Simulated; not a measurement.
# Pb2CoTeO6, HSE06: a self-consistent calculation at fixed positions

Program: an electronic-structure code (development build), plane waves with its own PAW datasets. The cell is strained, with displaced atoms. It was generated, and needn't be a real material.

## Input

Lengths are in Å, energies in eV and positions fractional. Keys for the starting density, mixing and convergence are left out.

```yaml
crystal:
  lattice:
    - [-2.890615, 2.744388, 4.14151]
    - [2.823272, -2.501912, 3.922368]
    - [2.922503, 2.533799, -3.970002]
  atoms:
    - { symbol: Pb, position: [0.2665, 0.732164, 0.513917] }
    - { symbol: Pb, position: [0.696347, 0.247795, 0.457908] }
    - { symbol: Co, position: [0.012335, 0.02467, 0.02539] }
    - { symbol: Te, position: [0.520744, 0.511308, 0.999681] }
    - { symbol: O, position: [0.237399, 0.263249, 0.509205] }
    - { symbol: O, position: [0.270221, 0.777268, 0.061141] }
    - { symbol: O, position: [0.735655, 0.735801, 0.436556] }
    - { symbol: O, position: [0.716202, 0.298134, 0.01382] }
    - { symbol: O, position: [0.285174, 0.283957, 0.030392] }
    - { symbol: O, position: [0.811819, 0.730112, 0.031152] }
kpoints:
  mp_grid: { grid: [3, 2, 3], shift: [0, 0, 0] }
magnetization:
  spin_polarized: false
scf:
  occupations: { method: cold, width: 0.0228 }
hamiltonian:
  pseudopotentials: { kind: paw }
  xc: hse06
basis:
  ecutwfc: 420
```

## Result

The hybrid ran on the mesh above. Its free energy and density were then corrected to a 4×4×5 mesh, by adding the change that a PBE run showed between the two meshes.

- Free energy: -39320.7985 eV per cell, -3932.0799 eV per atom (its zero depends on the PAW datasets)
- Valence electrons: 97
- k-points at the start of the run: 10
- Spin: not polarised

Electrons near each atom are the smooth valence density's integral over a sphere (radii in Å: Pb 1.40, Co 1.39, Te 1.40, O 0.95). The spheres may overlap, only waves up to 11 Å⁻¹ are summed, and the values aren't ionic charges.

| Atom | Electrons |
|---|---|
| Pb 1 | 11.80 |
| Pb 2 | 11.85 |
| Co 3 | 16.73 |
| Te 4 | 16.67 |
| O 5 | 5.79 |
| O 6 | 5.71 |
| O 7 | 5.94 |
| O 8 | 6.16 |
| O 9 | 5.76 |
| O 10 | 5.75 |

Long-wave Fourier components of the smooth valence density, as its integral over the cell times exp(-iG·r), in electrons:

| h k l | d, Å | Re | Im |
|---|---|---|---|
| 1 0 -1 | 4.715 | 1.72 | 2.76 |
| 0 1 0 | 4.639 | -2.06 | -1.19 |
| 1 0 0 | 4.542 | -2.79 | -0.42 |
| 0 1 -1 | 4.288 | 1.55 | 0.78 |
| 1 1 -1 | 4.025 | 16.5 | -3.82 |
| 0 0 1 | 3.908 | 16.6 | -9.78 |
| 1 -1 0 | 3.860 | 17.1 | -4.99 |
| 1 -1 -1 | 2.872 | 27.3 | -2.30 |
| 2 0 -1 | 2.870 | 26.7 | 0.42 |
| 1 1 0 | 2.854 | 25.8 | -1.63 |
| 1 1 -2 | 2.756 | 25.5 | 3.40 |
| 0 2 -1 | 2.709 | 25.3 | -2.73 |
| 1 -1 1 | 2.635 | 22.8 | -5.82 |
| 2 1 -1 | 2.454 | 6.28 | 1.36 |

This state isn't known to be the ground state.
